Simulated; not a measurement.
# Se8Al4Li4, a composed functional: a self-consistent calculation at fixed positions

Program: an electronic-structure code (development build), plane waves with its own PAW datasets. The cell is a known structure type with other elements put in, at an estimated volume, with no exact symmetry. It was generated, and needn't be a real material.

## Input

Lengths are in Å, energies in eV and positions fractional. Keys for the starting density, mixing and convergence are left out.

```yaml
crystal:
  lattice:
    - [6.73227377, -0.07642868, -0.22765135]
    - [-0.09259285, 8.51248499, -0.25713841]
    - [-0.21766751, -0.20294114, 6.60374798]
  atoms:
    - { symbol: Se, position: [0.040834, 0.095074, 0.639507] }
    - { symbol: Se, position: [0.930547, 0.883487, 0.115394] }
    - { symbol: Se, position: [0.368046, 0.635933, 0.139293] }
    - { symbol: Se, position: [0.538429, 0.380091, 0.670934] }
    - { symbol: Se, position: [0.436784, 0.154468, 0.126774] }
    - { symbol: Se, position: [0.597861, 0.876632, 0.589481] }
    - { symbol: Se, position: [0.087823, 0.652943, 0.622602] }
    - { symbol: Se, position: [0.91294, 0.366977, 0.094408] }
    - { symbol: Al, position: [0.063594, 0.170033, 0.012537] }
    - { symbol: Al, position: [0.916623, 0.899621, 0.531197] }
    - { symbol: Al, position: [0.444292, 0.6091, 0.514429] }
    - { symbol: Al, position: [0.559521, 0.373544, 0.977741] }
    - { symbol: Li, position: [0.057725, 0.62505, 0.052972] }
    - { symbol: Li, position: [0.923211, 0.383473, 0.485223] }
    - { symbol: Li, position: [0.412197, 0.116487, 0.52167] }
    - { symbol: Li, position: [0.586756, 0.872894, 0.024807] }
kpoints:
  mp_grid: { grid: [3, 2, 3], shift: [0.5, 0.5, 0.5] }
magnetization:
  spin_polarized: false
scf:
  occupations: { method: methfessel_paxton, width: 0.1895 }
  lower_state_search: "off"
hamiltonian:
  pseudopotentials: { kind: paw }
  xc: { exchange: b88, correlation: pbe }
basis:
  ecutwfc: 420
```

## Result

- Free energy: -46833.7317 eV per cell, -2927.1082 eV per atom (its zero depends on the PAW datasets)
- Energy extrapolated to zero smearing: -46833.7317 eV per cell
- Valence electrons: 152
- k-points at the start of the run: 9
- Spin: not polarised

Electrons near each atom are the smooth valence density's integral over a sphere (radii in Å: Se 1.40, Al 1.40, Li 1.40). The spheres may overlap, only waves up to 11 Å⁻¹ are summed, and the values aren't ionic charges.

| Atom | Electrons |
|---|---|
| Se 1 | 15.42 |
| Se 2 | 15.04 |
| Se 3 | 15.08 |
| Se 4 | 15.40 |
| Se 5 | 15.11 |
| Se 6 | 15.23 |
| Se 7 | 15.07 |
| Se 8 | 15.38 |
| Al 9 | 2.38 |
| Al 10 | 2.96 |
| Al 11 | 2.05 |
| Al 12 | 2.57 |
| Li 13 | 3.18 |
| Li 14 | 2.53 |
| Li 15 | 2.72 |
| Li 16 | 2.71 |

Long-wave Fourier components of the smooth valence density, as the integral over the cell of the density times exp(-iG·r), in electrons:

| h k l | d, Å | Re | Im |
|---|---|---|---|
| 0 1 0 | 8.499 | 2.99 | 1.53 |
| 1 0 0 | 6.720 | 3.11 | -1.64 |
| 0 0 1 | 6.583 | 3.47 | 2.06 |
| 0 1 -1 | 5.368 | -8.18 | -8.12 |
| 1 -1 0 | 5.337 | -0.21 | 1.74 |
| 1 1 0 | 5.207 | 9.26 | 14.4 |
| 0 1 1 | 5.055 | -3.74 | -7.72 |
| 1 0 -1 | 4.870 | 6.43 | -1.54 |
| 1 0 1 | 4.551 | 0.04 | 0.55 |
| 1 1 -1 | 4.277 | 3.00 | -5.34 |
| 0 2 0 | 4.249 | -4.68 | 2.77 |
| 1 -1 -1 | 4.176 | -8.47 | -12.4 |
| 1 -1 1 | 4.116 | -0.42 | 5.30 |
| 1 1 1 | 3.915 | 2.31 | 6.04 |

This state isn't known to be the ground state.
